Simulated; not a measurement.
# Ir6Ti2, PBE with spin-orbit coupling: a self-consistent calculation at fixed positions

Program: an electronic-structure code (development build), plane waves with its own PAW datasets. The cell is a known structure type with other elements put in, at an estimated volume. It was generated, and needn't be a real material.

## Input

Lengths are in Å, energies in eV and positions fractional. Keys for the starting density, mixing and convergence are left out.

```yaml
crystal:
  lattice:
    - [2.717226, 4.706374, 0.0]
    - [-2.717226, 4.706374, 0.0]
    - [0.0, 0.0, 4.373036]
  atoms:
    - { symbol: Ir, position: [0.833, 0.833, 0.25] }
    - { symbol: Ir, position: [0.167, 0.666, 0.75] }
    - { symbol: Ir, position: [0.334, 0.833, 0.25] }
    - { symbol: Ir, position: [0.167, 0.167, 0.75] }
    - { symbol: Ir, position: [0.833, 0.334, 0.25] }
    - { symbol: Ir, position: [0.666, 0.167, 0.75] }
    - { symbol: Ti, position: [0.3333, 0.3334, 0.25] }
    - { symbol: Ti, position: [0.6666, 0.6667, 0.75] }
kpoints:
  mp_grid: { grid: [4, 4, 4], shift: [0.0, 0.0, 0.5] }
magnetization:
  noncollinear: true
  spin_orbit: true
scf:
  occupations: { method: fermi_dirac }
hamiltonian:
  pseudopotentials: { kind: paw_fr }
  xc: pbe
basis:
  ecutwfc: 420
```

## Result

- Free energy: -76807.7580 eV per cell, -9600.9697 eV per atom (its zero depends on the PAW datasets)
- Energy extrapolated to zero smearing: -76807.6503 eV per cell
- Valence electrons: 126
- k-points at the start of the run: 14
- Spin: spinor wavefunctions, with every site's spin moment under 0.01 μB

Electrons near each atom are the smooth valence density's integral over a sphere (radii in Å: Ir 1.40, Ti 1.40). The spheres may overlap, only waves up to 11 Å⁻¹ are summed, and the values aren't ionic charges.

| Atom | Electrons |
|---|---|
| Ir 1 | 16.26 |
| Ir 2 | 16.26 |
| Ir 3 | 16.26 |
| Ir 4 | 16.26 |
| Ir 5 | 16.26 |
| Ir 6 | 16.26 |
| Ti 7 | 11.41 |
| Ti 8 | 11.41 |

Long-wave Fourier components of the smooth valence density, as the integral over the cell of the density times exp(-iG·r), in electrons:

| h k l | d, Å | Re | Im |
|---|---|---|---|
| 1 1 0 | 4.706 | 3.68 | 0.00 |
| 0 1 0 | 4.706 | 3.68 | 0.00 |
| 1 0 0 | 4.706 | 3.68 | 0.00 |
| 1 1 1 | 3.204 | -5.04 | 0.00 |
| 1 1 -1 | 3.204 | 5.04 | 0.00 |
| 0 1 1 | 3.204 | 5.04 | 0.00 |
| 0 1 -1 | 3.204 | -5.04 | 0.00 |
| 1 0 1 | 3.204 | 5.04 | 0.00 |
| 1 0 -1 | 3.204 | -5.04 | 0.00 |
| 1 2 0 | 2.717 | -4.41 | 0.00 |
| 2 1 0 | 2.717 | -4.41 | 0.00 |
| 1 -1 0 | 2.717 | -4.41 | 0.01 |
| 2 2 0 | 2.353 | -27.9 | 0.00 |
| 0 2 0 | 2.353 | -27.9 | 0.00 |

This state isn't known to be the ground state.
